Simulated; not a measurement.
# Fe3Ho, PBE +U: a self-consistent calculation at fixed positions

Program: an electronic-structure code (development build), plane waves with its own PAW datasets. The cell is a known structure type with other elements put in, at an estimated volume. It was generated, and needn't be a real material.

## Input

Lengths are in Å, energies in eV and positions fractional. Keys for the starting density, mixing and convergence are left out.

```yaml
crystal:
  lattice:
    - [3.94383602, 0.0, 0.0]
    - [0.0, 3.94383602, 0.0]
    - [0.0, 0.0, 3.94383602]
  atoms:
    - { symbol: Fe, position: [0.0, 0.5, 0.5], spin: 4.0 }
    - { symbol: Fe, position: [0.5, 0.0, 0.5], spin: 4.0 }
    - { symbol: Fe, position: [0.5, 0.5, 0.0], spin: 4.0 }
    - { symbol: Ho, position: [0.0, 0.0, 0.0], spin: 4.0 }
kpoints:
  mp_grid: { grid: [5, 5, 5], shift: [0.5, 0.5, 0.5] }
magnetization:
  spin_polarized: true
scf:
  occupations: { method: fermi_dirac }
hamiltonian:
  pseudopotentials: { kind: paw }
  xc: pbe
  hubbard:
    projectors: all-electron-ortho-atomic
    sites:
      - { species: Fe, l: d, u_eff: 3.88 }
      - { species: Ho, l: f, u_eff: 6.26 }
basis:
  ecutwfc: 420
```

## Result

- Free energy: -24752.2773 eV per cell, -6188.0693 eV per atom (its zero depends on the PAW datasets)
- Energy extrapolated to zero smearing: -24752.2556 eV per cell
- Valence electrons: 69
- k-points at the start of the run: 63 (the crystal's symmetry wasn't imposed)
- Spin: collinear
- Total spin moment of the cell: about 2.9 μB

Electrons near each atom are the smooth valence density's integral over a sphere (radii in Å: Fe 1.40, Ho 1.40). The spheres may overlap, only waves up to 11 Å⁻¹ are summed, and the values aren't ionic charges. The spin moments are the program's own, from other spheres that don't overlap.

| Atom | Electrons | Spin moment, μB |
|---|---|---|
| Fe 1 | 15.56 | 2.56 |
| Fe 2 | 15.56 | 2.56 |
| Fe 3 | 15.56 | 2.56 |
| Ho 4 | 19.16 | -4.35 |

Long-wave Fourier components of the smooth valence density, as its integral over the cell times exp(-iG·r), in electrons:

| h k l | d, Å | Re | Im |
|---|---|---|---|
| 0 0 1 | 3.944 | 2.82 | 0.00 |
| 0 1 0 | 3.944 | 2.82 | 0.00 |
| 1 0 0 | 3.944 | 2.82 | 0.00 |
| 0 1 1 | 2.789 | 1.74 | 0.00 |
| 0 1 -1 | 2.789 | 1.74 | 0.00 |
| 1 0 1 | 2.789 | 1.74 | 0.00 |
| 1 0 -1 | 2.789 | 1.74 | 0.00 |
| 1 1 0 | 2.789 | 1.74 | 0.00 |
| 1 -1 0 | 2.789 | 1.74 | 0.00 |
| 1 1 1 | 2.277 | 39.0 | 0.00 |
| 1 1 -1 | 2.277 | 38.9 | 0.00 |
| 1 -1 1 | 2.277 | 39.0 | 0.00 |
| 1 -1 -1 | 2.277 | 39.0 | 0.00 |
| 0 0 2 | 1.972 | 33.9 | 0.00 |

This state isn't known to be the ground state. An open f shell has many self-consistent states, and a run often ends in a higher one.
